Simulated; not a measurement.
# Sr8O7P, r2SCAN: a self-consistent calculation at fixed positions

Program: an electronic-structure code (development build), plane waves with its own PAW datasets. The cell is a crystal's, with a point defect. It was generated, and needn't be a real material.

## Input

Lengths are in Å, energies in eV and positions fractional. Keys for the starting density, mixing and convergence are left out.

```yaml
crystal:
  lattice:
    - [0.0, 5.22345735, 5.22345735]
    - [5.22345735, 0.0, 5.22345735]
    - [5.22345735, 5.22345735, 0.0]
  atoms:
    - { symbol: Sr, position: [0.0, 0.0, 0.0] }
    - { symbol: Sr, position: [0.005357234, 0.005357234, 0.494642766] }
    - { symbol: Sr, position: [0.005357234, 0.494642766, 0.005357234] }
    - { symbol: Sr, position: [0.005357234, 0.494642766, 0.494642766] }
    - { symbol: Sr, position: [0.494642766, 0.005357234, 0.005357234] }
    - { symbol: Sr, position: [0.494642766, 0.005357234, 0.494642766] }
    - { symbol: Sr, position: [0.494642766, 0.494642766, 0.005357234] }
    - { symbol: Sr, position: [0.5, 0.5, 0.5] }
    - { symbol: O, position: [0.25, 0.25, 0.25] }
    - { symbol: O, position: [0.25, 0.25, 0.75] }
    - { symbol: O, position: [0.25, 0.75, 0.25] }
    - { symbol: O, position: [0.25, 0.75, 0.75] }
    - { symbol: O, position: [0.75, 0.25, 0.25] }
    - { symbol: O, position: [0.75, 0.25, 0.75] }
    - { symbol: O, position: [0.75, 0.75, 0.25] }
    - { symbol: P, position: [0.75, 0.75, 0.75], spin: 1.0 }
kpoints:
  mp_grid: { grid: [3, 3, 3], shift: [0.0, 0.0, 0.0] }
magnetization:
  spin_polarized: true
scf:
  occupations: { method: fermi_dirac }
hamiltonian:
  pseudopotentials: { kind: paw }
  xc: r2scan
basis:
  ecutwfc: 500
```

## Result

- Free energy: -33202.2493 eV per cell, -2075.1406 eV per atom (its zero depends on the PAW datasets)
- Energy extrapolated to zero smearing: -33202.1738 eV per cell
- Valence electrons: 127
- k-points at the start of the run: 4
- Spin: collinear
- Total spin moment of the cell: about 0.9 μB

Electrons near each atom are the smooth valence density's integral over a sphere (radii in Å: Sr 1.40, O 0.95, P 1.39). The spheres may overlap, only waves up to 11 Å⁻¹ are summed, and the values aren't ionic charges. The spin moments are the program's own, from other spheres that don't overlap.

| Atom | Electrons | Spin moment, μB |
|---|---|---|
| Sr 1 | 8.09 | 0.00 |
| Sr 2 | 8.18 | 0.01 |
| Sr 3 | 8.18 | 0.01 |
| Sr 4 | 8.18 | 0.01 |
| Sr 5 | 8.18 | 0.01 |
| Sr 6 | 8.18 | 0.01 |
| Sr 7 | 8.18 | 0.01 |
| Sr 8 | 8.09 | 0.00 |
| O 9 | 5.66 | 0.09 |
| O 10 | 5.64 | 0.02 |
| O 11 | 5.64 | 0.02 |
| O 12 | 5.64 | 0.02 |
| O 13 | 5.64 | 0.02 |
| O 14 | 5.64 | 0.02 |
| O 15 | 5.64 | 0.02 |
| P 16 | 4.86 | 0.41 |

Long-wave Fourier components of the smooth valence density, as its integral over the cell times exp(-iG·r), in electrons:

| h k l | d, Å | Re | Im |
|---|---|---|---|
| 0 0 1 | 6.032 | 0.00 | -3.23 |
| 0 1 0 | 6.032 | 0.00 | -3.23 |
| 1 0 0 | 6.032 | 0.00 | -3.23 |
| 1 1 1 | 6.032 | 0.00 | 3.23 |
| 0 1 1 | 5.223 | 1.85 | 0.00 |
| 1 0 1 | 5.223 | 1.85 | 0.00 |
| 1 1 0 | 5.223 | 1.85 | 0.00 |
| 1 2 1 | 3.693 | -2.40 | 0.00 |
| 2 1 1 | 3.693 | -2.40 | 0.00 |
| 0 1 -1 | 3.693 | -2.40 | 0.00 |
| 1 0 -1 | 3.693 | -2.40 | 0.00 |
| 1 1 2 | 3.693 | -2.40 | 0.00 |
| 1 -1 0 | 3.693 | -2.40 | 0.00 |
| 0 2 1 | 3.150 | 0.00 | 2.35 |

This state isn't known to be the ground state.
